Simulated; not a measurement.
# Dy4Cu4Si4, PBE +U: a self-consistent calculation at fixed positions

Program: an electronic-structure code (development build), plane waves with its own PAW datasets. The cell is a known structure type with other elements put in, at an estimated volume. It was generated, and needn't be a real material.

## Input

Lengths are in Å, energies in eV and positions fractional. Keys for the starting density, mixing and convergence are left out.

```yaml
crystal:
  lattice:
    - [4.09562859, 0.0, 0.0]
    - [-2.04781429, 3.54692213, 0.0]
    - [0.0, 0.0, 15.21900806]
  atoms:
    - { symbol: Dy, position: [0.0, 0.0, 0.0], spin: 5.0 }
    - { symbol: Dy, position: [0.0, 0.0, 0.5], spin: 5.0 }
    - { symbol: Dy, position: [0.0, 0.0, 0.25], spin: 5.0 }
    - { symbol: Dy, position: [0.0, 0.0, 0.75], spin: 5.0 }
    - { symbol: Cu, position: [0.3333, 0.6667, 0.125], spin: 1.0 }
    - { symbol: Cu, position: [0.3333, 0.6667, 0.625], spin: 1.0 }
    - { symbol: Cu, position: [0.6666, 0.3333, 0.375], spin: 1.0 }
    - { symbol: Cu, position: [0.6666, 0.3333, 0.875], spin: 1.0 }
    - { symbol: Si, position: [0.3333, 0.6667, 0.375] }
    - { symbol: Si, position: [0.3333, 0.6667, 0.875] }
    - { symbol: Si, position: [0.6666, 0.3333, 0.125] }
    - { symbol: Si, position: [0.6666, 0.3333, 0.625] }
kpoints:
  mp_grid: { grid: [5, 5, 2], shift: [0.0, 0.0, 0.0] }
magnetization:
  spin_polarized: true
scf:
  occupations: { method: fermi_dirac }
hamiltonian:
  pseudopotentials: { kind: paw }
  xc: pbe
  hubbard:
    projectors: all-electron-ortho-atomic
    sites: [{ species: Dy, l: f, u_eff: 5.15 }]
basis:
  ecutwfc: 420
```

## Result

- Free energy: -71470.8480 eV per cell, -5955.9040 eV per atom (its zero depends on the PAW datasets)
- Energy extrapolated to zero smearing: -71470.7686 eV per cell
- Valence electrons: 172
- k-points at the start of the run: 18
- Spin: collinear
- Total spin moment of the cell: about 20.5 μB

Electrons near each atom are the smooth valence density's integral over a sphere (radii in Å: Dy 1.40, Cu 1.40, Si 1.40). The spheres may overlap, only waves up to 11 Å⁻¹ are summed, and the values aren't ionic charges. The spin moments are the program's own, from other spheres that don't overlap.

| Atom | Electrons | Spin moment, μB |
|---|---|---|
| Dy 1 | 17.70 | 5.06 |
| Dy 2 | 17.70 | 5.06 |
| Dy 3 | 17.70 | 5.06 |
| Dy 4 | 17.70 | 5.06 |
| Cu 5 | 18.79 | 0.00 |
| Cu 6 | 18.79 | 0.00 |
| Cu 7 | 18.79 | 0.00 |
| Cu 8 | 18.79 | 0.00 |
| Si 9 | 3.53 | -0.02 |
| Si 10 | 3.53 | -0.02 |
| Si 11 | 3.53 | -0.02 |
| Si 12 | 3.53 | -0.02 |

Long-wave Fourier components of the smooth valence density, as its integral over the cell times exp(-iG·r), in electrons:

| h k l | d, Å | Re | Im |
|---|---|---|---|
| 0 0 4 | 3.805 | -13.4 | 0.00 |
| 0 1 0 | 3.547 | 21.2 | 0.00 |
| 1 0 0 | 3.547 | 21.1 | -0.01 |
| 1 -1 0 | 3.547 | 21.1 | -0.01 |
| 0 1 2 | 3.215 | 47.3 | 0.00 |
| 0 1 -2 | 3.215 | -47.3 | 0.00 |
| 1 0 2 | 3.215 | -47.3 | -0.01 |
| 1 0 -2 | 3.215 | 47.3 | 0.01 |
| 1 -1 2 | 3.215 | 47.3 | 0.01 |
| 1 -1 -2 | 3.215 | -47.3 | -0.01 |
| 0 1 4 | 2.594 | 72.7 | 0.00 |
| 0 1 -4 | 2.594 | 72.7 | 0.00 |
| 1 0 4 | 2.594 | 72.7 | 0.01 |
| 1 0 -4 | 2.594 | 72.7 | 0.01 |

This state isn't known to be the ground state. An open f shell has many self-consistent states, and a run often ends in a higher one.
